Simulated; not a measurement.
# Mn2Ir2, PBEsol with spin-orbit coupling: a self-consistent calculation at fixed positions

Program: an electronic-structure code (development build), plane waves with its own PAW datasets. The cell matches entry 1537920 of the Crystallography Open Database, at 0.970 times its volume per atom.

## Input

Lengths are in Å, energies in eV and positions fractional. Keys for the starting density, mixing and convergence are left out.

```yaml
crystal:
  lattice:
    - [3.816342, 0.0, 0.0]
    - [0.0, 3.816342, 0.0]
    - [0.0, 0.0, 3.606468]
  atoms:
    - { symbol: Mn, position: [0.0, 0.5, 0.5], spin: 4.5, spin_axis: [0.0, 0.0, 1.0] }
    - { symbol: Mn, position: [0.5, 0.0, 0.5], spin: -4.5, spin_axis: [0.0, 0.0, 1.0] }
    - { symbol: Ir, position: [0.0, 0.0, 0.0], spin: 1, spin_axis: [0.0, 0.0, 1.0] }
    - { symbol: Ir, position: [0.5, 0.5, 0.0], spin: -1, spin_axis: [0.0, 0.0, 1.0] }
kpoints:
  mp_grid: { grid: [5, 5, 5], shift: [0.0, 0.0, 0.5] }
magnetization:
  noncollinear: true
  spin_orbit: true
scf:
  occupations: { method: cold, width: 0.2861 }
hamiltonian:
  pseudopotentials: { kind: paw_fr }
  xc: pbesol
basis:
  ecutwfc: 420
```

## Result

- Free energy: -31399.5780 eV per cell, -7849.8945 eV per atom (its zero depends on the PAW datasets)
- Energy extrapolated to zero smearing: -31399.5831 eV per cell
- Valence electrons: 64
- k-points at the start of the run: 27
- Spin: spinor wavefunctions
- Total spin moment of the cell: about (0.0, 0.0, 0.0) μB

Electrons near each atom are the smooth valence density's integral over a sphere (radii in Å: Mn 1.40, Ir 1.40). The spheres may overlap, only waves up to 11 Å⁻¹ are summed, and the values aren't ionic charges. The spin moments are the program's own, under a smooth weight round each atom that overlaps its neighbours', so an atom can show some of a neighbour's spin and they needn't add up to the total.

| Atom | Electrons | Spin moment (x, y, z), μB |
|---|---|---|
| Mn 1 | 14.89 | 0.00, 0.00, 2.49 |
| Mn 2 | 14.89 | 0.00, 0.00, -2.49 |
| Ir 3 | 16.23 | 0.00, 0.00, 0.00 |
| Ir 4 | 16.23 | 0.00, 0.00, 0.00 |

Long-wave Fourier components of the smooth valence density, as its integral over the cell times exp(-iG·r), in electrons:

| h k l | d, Å | Re | Im |
|---|---|---|---|
| 0 0 1 | 3.607 | 0.21 | 0.00 |
| 1 1 0 | 2.699 | -1.65 | 0.00 |
| 1 -1 0 | 2.699 | -1.65 | 0.00 |
| 1 1 1 | 2.161 | 28.9 | 0.00 |
| 1 1 -1 | 2.161 | 28.9 | 0.00 |
| 1 -1 1 | 2.161 | 28.9 | 0.00 |
| 1 -1 -1 | 2.161 | 28.9 | 0.00 |
| 0 2 0 | 1.908 | 24.5 | 0.00 |
| 2 0 0 | 1.908 | 24.5 | 0.00 |
| 0 0 2 | 1.803 | 22.3 | 0.00 |
| 0 2 1 | 1.687 | -4.35 | 0.00 |
| 0 2 -1 | 1.687 | -4.35 | 0.00 |
| 2 0 1 | 1.687 | -4.35 | 0.00 |
| 2 0 -1 | 1.687 | -4.35 | 0.00 |

A later search on this cell and these settings reached a state 1.7 meV per atom lower, so the state above isn't the ground state.
